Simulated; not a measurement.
# Pr4Si4Mn4, r2SCAN: a self-consistent calculation at fixed positions

Program: an electronic-structure code (development build), plane waves with its own PAW datasets. The cell is a slab in vacuum. It was generated, and needn't be a real material.

## Input

Lengths are in Å, energies in eV and positions fractional. Keys for the starting density, mixing and convergence are left out.

```yaml
crystal:
  lattice:
    - [9.175879, 0.0, 0.0]
    - [0.039553, 7.143783, 0.0]
    - [0.0, 0.0, 14.094735]
  atoms:
    - { symbol: Pr, position: [0.591424, 0.032927, 0.112942] }
    - { symbol: Pr, position: [0.088848, 0.475458, 0.11317] }
    - { symbol: Pr, position: [0.713828, 0.528654, 0.150827] }
    - { symbol: Pr, position: [0.19788, 0.975624, 0.146094] }
    - { symbol: Si, position: [0.351754, 0.263091, 0.028826] }
    - { symbol: Si, position: [0.85527, 0.219101, 0.038102] }
    - { symbol: Si, position: [0.93942, 0.774694, 0.229942] }
    - { symbol: Si, position: [0.440054, 0.730245, 0.229022] }
    - { symbol: Mn, position: [0.894261, 0.134317, 0.211838] }
    - { symbol: Mn, position: [0.385544, 0.361183, 0.216849] }
    - { symbol: Mn, position: [0.392264, 0.630162, 0.053523] }
    - { symbol: Mn, position: [0.906022, 0.859351, 0.047886] }
kpoints:
  mp_grid: { grid: [2, 3, 1], shift: [0.5, 0.5, 0.0] }
magnetization:
  spin_polarized: false
scf:
  occupations: { method: gaussian, width: 0.0347 }
  lower_state_search: standard
hamiltonian:
  pseudopotentials: { kind: paw }
  xc: r2scan
basis:
  ecutwfc: 500
```

## Result

- Free energy: -45943.4232 eV per cell, -3828.6186 eV per atom (its zero depends on the PAW datasets)
- Energy extrapolated to zero smearing: -45943.4109 eV per cell
- Valence electrons: 128
- k-points at the start of the run: 3
- Spin: not polarised

Electrons near each atom are the smooth valence density's integral over a sphere (radii in Å: Pr 1.40, Si 1.40, Mn 1.40). The spheres may overlap, only waves up to 11 Å⁻¹ are summed, and the values aren't ionic charges.

| Atom | Electrons |
|---|---|
| Pr 1 | 10.36 |
| Pr 2 | 10.37 |
| Pr 3 | 10.36 |
| Pr 4 | 10.36 |
| Si 5 | 3.06 |
| Si 6 | 3.16 |
| Si 7 | 3.13 |
| Si 8 | 3.07 |
| Mn 9 | 14.13 |
| Mn 10 | 14.02 |
| Mn 11 | 14.07 |
| Mn 12 | 14.10 |

Long-wave Fourier components of the smooth valence density, as its integral over the cell times exp(-iG·r), in electrons:

| h k l | d, Å | Re | Im |
|---|---|---|---|
| 0 0 1 | 14.095 | 76.4 | -83.1 |
| 1 0 0 | 9.176 | 2.55 | -1.18 |
| 1 0 1 | 7.690 | 1.52 | -2.04 |
| 1 0 -1 | 7.690 | 2.60 | 0.54 |
| 0 1 0 | 7.144 | 0.04 | -0.43 |
| 0 0 2 | 7.047 | -6.14 | -75.3 |
| 0 1 1 | 6.372 | -8.01 | 8.94 |
| 0 1 -1 | 6.372 | 8.67 | 8.35 |
| 1 1 0 | 5.652 | 17.5 | 15.5 |
| 1 -1 0 | 5.622 | 18.1 | 12.9 |
| 1 0 2 | 5.589 | 0.35 | -2.25 |
| 1 0 -2 | 5.589 | 1.00 | 1.42 |
| 1 1 1 | 5.246 | 14.8 | -0.84 |
| 1 1 -1 | 5.246 | 1.62 | 22.3 |

This state isn't known to be the ground state.
